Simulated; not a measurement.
# N2F2Br8Mg3, PBE: a self-consistent calculation at fixed positions

Program: an electronic-structure code (development build), plane waves with its own PAW datasets. The cell is a stack of two films. It was generated, and needn't be a real material.

## Input

Lengths are in Å, energies in eV and positions fractional. Keys for the starting density, mixing and convergence are left out.

```yaml
crystal:
  lattice:
    - [6.388117, -0.12084, 0.027874]
    - [-0.072599, 3.885744, 0.026098]
    - [0.063324, 0.098687, 14.167099]
  atoms:
    - { symbol: "N", position: [0.269968, 0.655474, 0.064958] }
    - { symbol: "N", position: [0.873907, 0.152981, 0.202831] }
    - { symbol: F, position: [0.083482, 0.136386, 0.059543] }
    - { symbol: F, position: [0.075215, 0.652987, 0.19216] }
    - { symbol: Br, position: [0.734837, 0.641848, 0.060185] }
    - { symbol: Br, position: [0.442033, 0.117355, 0.189122] }
    - { symbol: Mg, position: [0.219436, 0.116698, 0.297166] }
    - { symbol: Mg, position: [0.221033, 0.617289, 0.538123] }
    - { symbol: Mg, position: [0.22229, 0.148109, 0.7609] }
    - { symbol: Br, position: [0.480476, 0.102621, 0.453972] }
    - { symbol: Br, position: [0.457577, 0.616914, 0.682907] }
    - { symbol: Br, position: [0.458758, 0.114685, 0.914371] }
    - { symbol: Br, position: [0.978068, 0.588287, 0.382486] }
    - { symbol: Br, position: [0.949434, 0.140893, 0.614643] }
    - { symbol: Br, position: [0.958493, 0.616087, 0.848991] }
kpoints:
  mp_grid: { grid: [3, 5, 2], shift: [0.5, 0.0, 0.5] }
magnetization:
  spin_polarized: false
scf:
  occupations: { method: fermi_dirac }
  lower_state_search: "off"
hamiltonian:
  pseudopotentials: { kind: paw }
  xc: pbe
basis:
  ecutwfc: 420
```

## Result

- Free energy: -30415.3431 eV per cell, -2027.6895 eV per atom (its zero depends on the PAW datasets)
- Energy extrapolated to zero smearing: -30415.1477 eV per cell
- Valence electrons: 110
- k-points at the start of the run: 15
- Spin: not polarised

Electrons near each atom are the smooth valence density's integral over a sphere (radii in Å: N 1.02, F 0.96, Br 1.40, Mg 1.40). The spheres may overlap, only waves up to 11 Å⁻¹ are summed, and the values aren't ionic charges.

| Atom | Electrons |
|---|---|
| N 1 | 3.94 |
| N 2 | 4.03 |
| F 3 | 6.44 |
| F 4 | 6.52 |
| Br 5 | 5.67 |
| Br 6 | 6.10 |
| Mg 7 | 9.24 |
| Mg 8 | 8.83 |
| Mg 9 | 8.83 |
| Br 10 | 6.08 |
| Br 11 | 6.14 |
| Br 12 | 5.88 |
| Br 13 | 6.08 |
| Br 14 | 6.09 |
| Br 15 | 5.96 |

Long-wave Fourier components of the smooth valence density, as its integral over the cell times exp(-iG·r), in electrons:

| h k l | d, Å | Re | Im |
|---|---|---|---|
| 0 0 1 | 14.166 | 2.46 | -8.56 |
| 0 0 2 | 7.083 | -5.88 | -11.2 |
| 1 0 0 | 6.385 | 13.2 | -29.7 |
| 1 0 1 | 5.841 | 1.44 | -0.55 |
| 1 0 -1 | 5.801 | 1.59 | 13.2 |
| 1 0 2 | 4.764 | -6.32 | 3.08 |
| 0 0 3 | 4.722 | -6.37 | -2.53 |
| 1 0 -2 | 4.721 | -3.69 | 9.96 |
| 0 1 0 | 3.883 | 5.10 | -6.21 |
| 1 0 3 | 3.813 | -2.23 | 2.19 |
| 1 0 -3 | 3.780 | -1.09 | 0.79 |
| 0 1 1 | 3.759 | 3.11 | -5.55 |
| 0 1 -1 | 3.732 | 4.37 | 2.66 |
| 0 0 4 | 3.541 | 5.90 | -7.55 |

This state isn't known to be the ground state.
